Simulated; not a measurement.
# KPb3Eu6Sn2O2, PBE: a self-consistent calculation at fixed positions

Program: an electronic-structure code (development build), plane waves with its own PAW datasets. The cell is a stack of two films. It was generated, and needn't be a real material.

## Input

Lengths are in Å, energies in eV and positions fractional. Keys for the starting density, mixing and convergence are left out.

```yaml
crystal:
  lattice:
    - [5.070687, -0.099608, 0.008923]
    - [-0.099608, 5.210977, 0.00415]
    - [0.026852, 0.012489, 15.368965]
  atoms:
    - { symbol: K, position: [0.586008, 0.805557, 0.086593] }
    - { symbol: Pb, position: [0.593463, 0.336813, 0.256172] }
    - { symbol: Pb, position: [0.028512, 0.817856, 0.246156] }
    - { symbol: Pb, position: [0.105549, 0.248998, 0.079962] }
    - { symbol: Eu, position: [0.347642, 0.072876, 0.411227] }
    - { symbol: Eu, position: [0.278952, 0.083181, 0.745237] }
    - { symbol: Eu, position: [0.327418, 0.58778, 0.585639] }
    - { symbol: Eu, position: [0.377604, 0.556502, 0.895025] }
    - { symbol: Eu, position: [0.858594, 0.553299, 0.413953] }
    - { symbol: Eu, position: [0.831459, 0.531554, 0.745301] }
    - { symbol: Sn, position: [0.841371, 0.018427, 0.592164] }
    - { symbol: Sn, position: [0.889309, 0.065793, 0.936077] }
    - { symbol: O, position: [0.380267, 0.636415, 0.437982] }
    - { symbol: O, position: [0.328619, 0.563302, 0.737611] }
kpoints:
  mp_grid: { grid: [4, 4, 2], shift: [0.0, 0.0, 0.5] }
magnetization:
  spin_polarized: false
scf:
  occupations: { method: fermi_dirac }
  lower_state_search: "off"
hamiltonian:
  pseudopotentials: { kind: paw }
  xc: pbe
basis:
  ecutwfc: 420
```

## Result

- Free energy: -103006.3199 eV per cell, -7357.5943 eV per atom (its zero depends on the PAW datasets)
- Energy extrapolated to zero smearing: -103003.8306 eV per cell
- Valence electrons: 193
- k-points at the start of the run: 16
- Spin: not polarised

Electrons near each atom are the smooth valence density's integral over a sphere (radii in Å: K 1.40, Pb 1.40, Eu 1.40, Sn 1.40, O 0.95). The spheres may overlap, only waves up to 11 Å⁻¹ are summed, and the values aren't ionic charges.

| Atom | Electrons |
|---|---|
| K 1 | 7.92 |
| Pb 2 | 12.08 |
| Pb 3 | 12.04 |
| Pb 4 | 12.07 |
| Eu 5 | 14.80 |
| Eu 6 | 14.79 |
| Eu 7 | 14.83 |
| Eu 8 | 14.77 |
| Eu 9 | 14.80 |
| Eu 10 | 14.80 |
| Sn 11 | 12.22 |
| Sn 12 | 12.29 |
| O 13 | 5.60 |
| O 14 | 5.63 |

Long-wave Fourier components of the smooth valence density, as its integral over the cell times exp(-iG·r), in electrons:

| h k l | d, Å | Re | Im |
|---|---|---|---|
| 0 0 1 | 15.369 | -15.9 | 12.6 |
| 0 0 2 | 7.684 | -7.84 | 10.0 |
| 0 1 0 | 5.208 | -11.8 | 2.66 |
| 0 0 3 | 5.123 | 5.50 | -12.4 |
| 1 0 0 | 5.068 | 1.66 | -13.9 |
| 0 1 1 | 4.935 | 4.30 | -19.8 |
| 0 1 -1 | 4.930 | 9.26 | -3.01 |
| 1 0 1 | 4.818 | 17.3 | 0.58 |
| 1 0 -1 | 4.808 | -4.03 | 4.77 |
| 0 1 2 | 4.315 | 8.43 | -7.42 |
| 0 1 -2 | 4.308 | 8.13 | 10.9 |
| 1 0 2 | 4.238 | 0.93 | -8.99 |
| 1 0 -2 | 4.224 | -1.93 | 6.66 |
| 0 0 4 | 3.842 | 1.49 | 12.6 |

This state isn't known to be the ground state.
